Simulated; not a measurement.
# Ag2Be4, r2SCAN: a self-consistent calculation at fixed positions

Program: an electronic-structure code (development build), plane waves with its own PAW datasets. The cell is strained, with displaced atoms. It was generated, and needn't be a real material.

## Input

Lengths are in Å, energies in eV and positions fractional. Keys for the starting density, mixing and convergence are left out.

```yaml
crystal:
  lattice:
    - [-0.003844, 3.191582, 3.190957]
    - [3.172605, 0.006083, 3.18103]
    - [3.177713, 3.186763, 0.000975]
  atoms:
    - { symbol: Ag, position: [0.993588, 0.015492, 0.997461] }
    - { symbol: Ag, position: [0.249671, 0.248409, 0.263264] }
    - { symbol: Be, position: [0.631429, 0.630532, 0.62936] }
    - { symbol: Be, position: [0.117916, 0.630053, 0.629596] }
    - { symbol: Be, position: [0.623669, 0.623328, 0.134467] }
    - { symbol: Be, position: [0.624906, 0.1241, 0.619449] }
kpoints:
  mp_grid: { grid: [5, 5, 5], shift: [0.5, 0.5, 0.5] }
magnetization:
  spin_polarized: false
scf:
  occupations: { method: fermi_dirac, width: 0.1136 }
  lower_state_search: "off"
hamiltonian:
  pseudopotentials: { kind: paw }
  xc: r2scan
basis:
  ecutwfc: 500
```

## Result

- Free energy: -15581.0456 eV per cell, -2596.8409 eV per atom (its zero depends on the PAW datasets)
- Energy extrapolated to zero smearing: -15581.0306 eV per cell
- Valence electrons: 46
- k-points at the start of the run: 63
- Spin: not polarised

Electrons near each atom are the smooth valence density's integral over a sphere (radii in Å: Ag 1.40, Be 1.31). The spheres may overlap, only waves up to 11 Å⁻¹ are summed, and the values aren't ionic charges.

| Atom | Electrons |
|---|---|
| Ag 1 | 18.36 |
| Ag 2 | 18.36 |
| Be 3 | 2.13 |
| Be 4 | 2.13 |
| Be 5 | 2.12 |
| Be 6 | 2.14 |

Long-wave Fourier components of the smooth valence density, as its integral over the cell times exp(-iG·r), in electrons:

| h k l | d, Å | Re | Im |
|---|---|---|---|
| 1 0 0 | 3.682 | 13.1 | -12.4 |
| 1 1 1 | 3.676 | 14.1 | 12.3 |
| 0 0 1 | 3.675 | 11.8 | -12.8 |
| 0 1 0 | 3.667 | 13.1 | -14.3 |
| 1 0 1 | 3.186 | 0.02 | 1.81 |
| 1 1 0 | 3.186 | -0.08 | -0.91 |
| 0 1 1 | 3.177 | -0.10 | -0.10 |
| 2 1 1 | 2.257 | 19.4 | -0.66 |
| 1 0 -1 | 2.253 | 19.4 | 1.02 |
| 1 1 2 | 2.250 | 19.2 | -1.67 |
| 1 -1 0 | 2.249 | 19.3 | 1.23 |
| 0 1 -1 | 2.249 | 19.2 | -0.21 |
| 1 2 1 | 2.246 | 19.2 | -1.91 |
| 2 1 0 | 1.924 | 7.72 | 7.69 |

This state isn't known to be the ground state.
